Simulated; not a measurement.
# CuO4Al2, r2SCAN: a self-consistent calculation at fixed positions

Program: an electronic-structure code (development build), plane waves with its own PAW datasets. The cell is a known structure type with other elements put in, at an estimated volume. It was generated, and needn't be a real material.

## Input

Lengths are in Å, energies in eV and positions fractional. Keys for the starting density, mixing and convergence are left out.

```yaml
crystal:
  lattice:
    - [0.0, 3.494569, 0.0]
    - [3.494569, 0.0, 0.0]
    - [1.747284, 1.747284, -5.33254]
  atoms:
    - { symbol: Cu, position: [0.0, 0.0, 0.0], spin: 1.0 }
    - { symbol: O, position: [0.5, 0.0, 0.0] }
    - { symbol: O, position: [0.0, 0.5, 0.0] }
    - { symbol: O, position: [0.75, 0.25, 0.5] }
    - { symbol: O, position: [0.25, 0.75, 0.5] }
    - { symbol: Al, position: [0.34916, 0.34916, 0.30168] }
    - { symbol: Al, position: [0.65084, 0.65084, 0.69832] }
kpoints:
  mp_grid: { grid: [5, 5, 4], shift: [0.0, 0.0, 0.0] }
magnetization:
  spin_polarized: true
scf:
  occupations: { method: fermi_dirac }
hamiltonian:
  pseudopotentials: { kind: paw }
  xc: r2scan
basis:
  ecutwfc: 500
```

## Result

- Free energy: -9987.8240 eV per cell, -1426.8320 eV per atom (its zero depends on the PAW datasets)
- Energy extrapolated to zero smearing: -9987.8176 eV per cell
- Valence electrons: 49
- k-points at the start of the run: 33
- Spin: collinear, with every site's spin moment under 0.01 μB

Electrons near each atom are the smooth valence density's integral over a sphere (radii in Å: Cu 1.40, O 0.95, Al 1.40). The spheres may overlap, only waves up to 11 Å⁻¹ are summed, and the values aren't ionic charges.

| Atom | Electrons |
|---|---|
| Cu 1 | 20.93 |
| O 2 | 5.89 |
| O 3 | 5.89 |
| O 4 | 5.81 |
| O 5 | 5.81 |
| Al 6 | 2.28 |
| Al 7 | 2.28 |

Long-wave Fourier components of the smooth valence density, as the integral over the cell of the density times exp(-iG·r), in electrons:

| h k l | d, Å | Re | Im |
|---|---|---|---|
| 0 0 1 | 5.332 | 15.9 | 0.00 |
| 0 1 0 | 3.321 | 14.5 | 0.00 |
| 0 1 1 | 3.321 | 14.5 | 0.00 |
| 1 0 0 | 3.321 | 14.5 | 0.00 |
| 1 0 1 | 3.321 | 14.5 | 0.00 |
| 0 0 2 | 2.666 | 30.2 | 0.00 |
| 0 1 2 | 2.492 | 13.4 | 0.00 |
| 0 1 -1 | 2.492 | 13.4 | 0.00 |
| 1 0 2 | 2.492 | 13.4 | 0.00 |
| 1 0 -1 | 2.492 | 13.4 | 0.00 |
| 1 1 1 | 2.471 | -2.45 | 0.00 |
| 1 -1 0 | 2.471 | -2.45 | 0.00 |
| 1 1 0 | 2.242 | 12.4 | 0.00 |
| 1 1 2 | 2.242 | 12.4 | 0.00 |

This state isn't known to be the ground state.
